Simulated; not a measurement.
# As4B2K6, a composed functional: a self-consistent calculation at fixed positions

Program: an electronic-structure code (development build), plane waves with its own PAW datasets. The cell is a known structure type with other elements put in, at an estimated volume. It was generated, and needn't be a real material.

## Input

Lengths are in Å, energies in eV and positions fractional. Keys for the starting density, mixing and convergence are left out.

```yaml
crystal:
  lattice:
    - [4.756422, 4.596236, 0.0]
    - [4.756422, -4.596236, 0.0]
    - [3.378111, 0.0, -8.765056]
  atoms:
    - { symbol: As, position: [0.0956, 0.6534, 0.6431] }
    - { symbol: As, position: [0.3466, 0.9044, 0.8569] }
    - { symbol: As, position: [0.9044, 0.3466, 0.3569] }
    - { symbol: As, position: [0.6534, 0.0956, 0.1431] }
    - { symbol: B, position: [0.22, 0.78, 0.75] }
    - { symbol: B, position: [0.78, 0.22, 0.25] }
    - { symbol: K, position: [0.1523, 0.8477, 0.25] }
    - { symbol: K, position: [0.8477, 0.1523, 0.75] }
    - { symbol: K, position: [0.346, 0.2414, 0.5181] }
    - { symbol: K, position: [0.7586, 0.654, 0.9819] }
    - { symbol: K, position: [0.654, 0.7586, 0.4819] }
    - { symbol: K, position: [0.2414, 0.346, 0.0181] }
kpoints:
  mp_grid: { grid: [3, 3, 2], shift: [0.0, 0.0, 0.0] }
magnetization:
  spin_polarized: false
scf:
  occupations: { method: fermi_dirac, width: 0.0243 }
  lower_state_search: "off"
hamiltonian:
  pseudopotentials: { kind: paw }
  xc: { exchange: { rpbe: 0.86, rpw86: 0.14 }, correlation: pbe }
basis:
  ecutwfc: 420
```

## Result

- Free energy: -29045.0897 eV per cell, -2420.4241 eV per atom (its zero depends on the PAW datasets)
- Energy extrapolated to zero smearing: -29045.0897 eV per cell
- Valence electrons: 120
- k-points at the start of the run: 8
- Spin: not polarised

Electrons near each atom are the smooth valence density's integral over a sphere (radii in Å: As 1.40, B 1.15, K 1.40). The spheres may overlap, only waves up to 11 Å⁻¹ are summed, and the values aren't ionic charges.

| Atom | Electrons |
|---|---|
| As 1 | 14.33 |
| As 2 | 14.33 |
| As 3 | 14.33 |
| As 4 | 14.33 |
| B 5 | 3.14 |
| B 6 | 3.14 |
| K 7 | 7.82 |
| K 8 | 7.82 |
| K 9 | 7.83 |
| K 10 | 7.83 |
| K 11 | 7.83 |
| K 12 | 7.83 |

Long-wave Fourier components of the smooth valence density, as its integral over the cell times exp(-iG·r), in electrons:

| h k l | d, Å | Re | Im |
|---|---|---|---|
| 0 1 0 | 6.385 | 8.99 | 0.00 |
| 1 0 0 | 6.385 | 8.99 | 0.00 |
| 0 1 1 | 5.945 | -7.57 | 0.00 |
| 1 0 1 | 5.945 | 7.57 | 0.00 |
| 0 1 -1 | 4.623 | 34.2 | 0.00 |
| 1 0 -1 | 4.623 | -34.2 | 0.00 |
| 1 -1 0 | 4.596 | -34.5 | 0.00 |
| 1 1 0 | 4.438 | -5.52 | 0.00 |
| 0 0 2 | 4.383 | -2.89 | 0.00 |
| 0 1 2 | 4.149 | -14.9 | 0.00 |
| 1 0 2 | 4.149 | -14.9 | 0.00 |
| 1 -1 1 | 4.071 | 4.60 | 0.00 |
| 1 -1 -1 | 4.071 | -4.60 | 0.00 |
| 1 1 2 | 3.897 | 12.9 | 0.00 |

This state isn't known to be the ground state.
